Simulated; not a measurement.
# K2P2Ca, r2SCAN: a self-consistent calculation at fixed positions

Program: an electronic-structure code (development build), plane waves with its own PAW datasets. The cell is a known structure type with other elements put in, at an estimated volume. It was generated, and needn't be a real material.

## Input

Lengths are in Å, energies in eV and positions fractional. Keys for the starting density, mixing and convergence are left out.

```yaml
crystal:
  lattice:
    - [2.323267, 4.024016, 0.0]
    - [-2.323267, 4.024016, 0.0]
    - [0.0, 0.0, 7.866199]
  atoms:
    - { symbol: K, position: [0.3333, 0.3334, 0.6318] }
    - { symbol: K, position: [0.6667, 0.6666, 0.3682] }
    - { symbol: P, position: [0.3333, 0.3334, 0.2606] }
    - { symbol: P, position: [0.6667, 0.6666, 0.7394] }
    - { symbol: Ca, position: [0.0, 0.0, 0.0] }
kpoints:
  mp_grid: { grid: [5, 5, 3], shift: [0.0, 0.0, 0.0] }
magnetization:
  spin_polarized: false
scf:
  occupations: { method: gaussian, width: 0.0327 }
  lower_state_search: "off"
hamiltonian:
  pseudopotentials: { kind: paw }
  xc: r2scan
basis:
  ecutwfc: 500
```

## Result

- Free energy: -6424.4648 eV per cell, -1284.8930 eV per atom (its zero depends on the PAW datasets)
- Energy extrapolated to zero smearing: -6424.4606 eV per cell
- Valence electrons: 38
- k-points at the start of the run: 24
- Spin: not polarised

Electrons near each atom are the smooth valence density's integral over a sphere (radii in Å: K 1.40, P 1.39, Ca 1.40). The spheres may overlap, only waves up to 11 Å⁻¹ are summed, and the values aren't ionic charges.

| Atom | Electrons |
|---|---|
| K 1 | 8.01 |
| K 2 | 8.01 |
| P 3 | 4.29 |
| P 4 | 4.29 |
| Ca 5 | 8.23 |

Long-wave Fourier components of the smooth valence density, as its integral over the cell times exp(-iG·r), in electrons:

| h k l | d, Å | Re | Im |
|---|---|---|---|
| 0 0 1 | 7.866 | -2.63 | 0.00 |
| 0 1 0 | 4.024 | -2.48 | 0.00 |
| 1 1 0 | 4.024 | -2.47 | 0.00 |
| 1 0 0 | 4.024 | -2.47 | 0.00 |
| 0 0 2 | 3.933 | -0.12 | 0.00 |
| 0 1 1 | 3.583 | 13.4 | 0.00 |
| 0 1 -1 | 3.583 | 7.41 | 0.00 |
| 1 1 1 | 3.583 | 7.41 | 0.00 |
| 1 1 -1 | 3.583 | 13.4 | 0.00 |
| 1 0 1 | 3.583 | 13.4 | 0.00 |
| 1 0 -1 | 3.583 | 7.41 | 0.00 |
| 0 1 2 | 2.813 | -0.76 | 0.00 |
| 0 1 -2 | 2.813 | 14.9 | 0.00 |
| 1 0 2 | 2.813 | -0.77 | 0.00 |

This state isn't known to be the ground state.
